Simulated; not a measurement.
# Cd6Y, PBEsol: a self-consistent calculation at fixed positions

Program: an electronic-structure code (development build), plane waves with its own PAW datasets. The cell is a crystal's, with a point defect. It was generated, and needn't be a real material.

## Input

Lengths are in Å, energies in eV and positions fractional. Keys for the starting density, mixing and convergence are left out.

```yaml
crystal:
  lattice:
    - [3.424565, 5.284241, 0.076807]
    - [3.267739, -5.182558, -0.122025]
    - [0.031051, -0.088526, -4.725198]
  atoms:
    - { symbol: Cd, position: [0.813635, 0.162584, 0.747957] }
    - { symbol: Cd, position: [0.174248, 0.828314, 0.261071] }
    - { symbol: "Y", position: [0.372261, 0.642503, 0.747403] }
    - { symbol: Cd, position: [0.305552, 0.1164, 0.738771] }
    - { symbol: Cd, position: [0.692224, 0.875254, 0.252435] }
    - { symbol: Cd, position: [0.119714, 0.2969, 0.26628] }
    - { symbol: Cd, position: [0.888132, 0.693044, 0.741794] }
kpoints:
  mp_grid: { grid: [3, 3, 4], shift: [0.5, 0.5, 0.0] }
magnetization:
  spin_polarized: false
scf:
  occupations: { method: fermi_dirac }
  lower_state_search: "off"
hamiltonian:
  pseudopotentials: { kind: paw }
  xc: pbesol
basis:
  ecutwfc: 420
```

## Result

- Free energy: -52899.5710 eV per cell, -7557.0816 eV per atom (its zero depends on the PAW datasets)
- Energy extrapolated to zero smearing: -52899.5048 eV per cell
- Valence electrons: 131
- k-points at the start of the run: 19
- Spin: not polarised

Electrons near each atom are the smooth valence density's integral over a sphere (radii in Å: Cd 1.40, Y 1.40). The spheres may overlap, only waves up to 11 Å⁻¹ are summed, and the values aren't ionic charges.

| Atom | Electrons |
|---|---|
| Cd 1 | 18.79 |
| Cd 2 | 18.86 |
| Y 3 | 8.93 |
| Cd 4 | 18.85 |
| Cd 5 | 18.85 |
| Cd 6 | 18.82 |
| Cd 7 | 18.82 |

Long-wave Fourier components of the smooth valence density, as the integral over the cell of the density times exp(-iG·r), in electrons:

| h k l | d, Å | Re | Im |
|---|---|---|---|
| 1 0 0 | 5.715 | 23.0 | -6.34 |
| 0 1 0 | 5.559 | 26.4 | 7.43 |
| 1 -1 0 | 5.229 | 6.02 | 6.95 |
| 0 0 1 | 4.722 | -5.54 | 7.83 |
| 0 1 1 | 3.657 | 12.6 | -3.10 |
| 1 0 -1 | 3.656 | 12.7 | 6.81 |
| 1 0 1 | 3.625 | -16.1 | -2.42 |
| 1 -1 -1 | 3.573 | -24.8 | 3.82 |
| 0 1 -1 | 3.543 | -13.9 | 3.86 |
| 1 -1 1 | 3.440 | 23.1 | -2.33 |
| 1 1 0 | 3.345 | -16.4 | 0.34 |
| 2 -1 0 | 3.131 | -25.5 | -6.18 |
| 1 -2 0 | 3.053 | -24.6 | -0.91 |
| 2 0 0 | 2.857 | -33.4 | 3.09 |

This state isn't known to be the ground state.
